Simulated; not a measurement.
# Sn2Te2, PBE0: a self-consistent calculation at fixed positions

Program: an electronic-structure code (development build), plane waves with its own PAW datasets. The cell is strained, with displaced atoms. It was generated, and needn't be a real material.

## Input

Lengths are in Å, energies in eV and positions fractional. Keys for the starting density, mixing and convergence are left out.

```yaml
crystal:
  lattice:
    - [-3.152976, 6.21765, 3.182433]
    - [3.105481, 0.00261, 3.129718]
    - [3.129661, 3.107953, -0.02157]
  atoms:
    - { symbol: Sn, position: [0.007998, 0.920629, 0.018451] }
    - { symbol: Sn, position: [0.479196, 0.510249, 0.058235] }
    - { symbol: Te, position: [0.225548, 0.741456, 0.476456] }
    - { symbol: Te, position: [0.757296, 0.197262, 0.405176] }
kpoints:
  mp_grid: { grid: [2, 3, 3], shift: [0, 0, 0] }
magnetization:
  spin_polarized: false
scf:
  occupations: { method: fermi_dirac }
hamiltonian:
  pseudopotentials: { kind: paw }
  xc: pbe0
basis:
  ecutwfc: 420
```

## Result

The hybrid ran on the mesh above. Its free energy and density were then corrected to a 3×5×5 mesh, by adding the change that a PBE run showed between the two meshes.

- Free energy: -26022.6000 eV per cell, -6505.6500 eV per atom (its zero depends on the PAW datasets)
- Valence electrons: 60
- k-points at the start of the run: 10
- Spin: not polarised

Electrons near each atom are the smooth valence density's integral over a sphere (radii in Å: Sn 1.40, Te 1.40). The spheres may overlap, only waves up to 11 Å⁻¹ are summed, and the values aren't ionic charges.

| Atom | Electrons |
|---|---|
| Sn 1 | 12.17 |
| Sn 2 | 12.10 |
| Te 3 | 14.19 |
| Te 4 | 14.13 |

Long-wave Fourier components of the smooth valence density, as its integral over the cell times exp(-iG·r), in electrons:

| h k l | d, Å | Re | Im |
|---|---|---|---|
| 1 0 0 | 7.268 | 2.95 | -2.06 |
| 0 1 0 | 3.778 | 1.88 | 5.74 |
| 0 1 1 | 3.759 | -6.48 | 3.28 |
| 1 0 1 | 3.759 | 2.62 | 1.78 |
| 2 0 0 | 3.634 | -2.87 | -0.82 |
| 0 0 1 | 3.631 | -1.72 | -12.0 |
| 1 1 1 | 3.598 | 0.66 | -11.8 |
| 1 -1 0 | 3.594 | -3.77 | -0.14 |
| 1 1 0 | 3.153 | 35.1 | 9.00 |
| 1 -1 -1 | 3.129 | 30.0 | -7.67 |
| 2 0 1 | 3.108 | 33.7 | 6.39 |
| 1 0 -1 | 2.901 | -4.55 | -1.43 |
| 2 1 1 | 2.868 | 2.06 | 5.30 |
| 2 -1 0 | 2.856 | -6.86 | -6.39 |

This state isn't known to be the ground state.
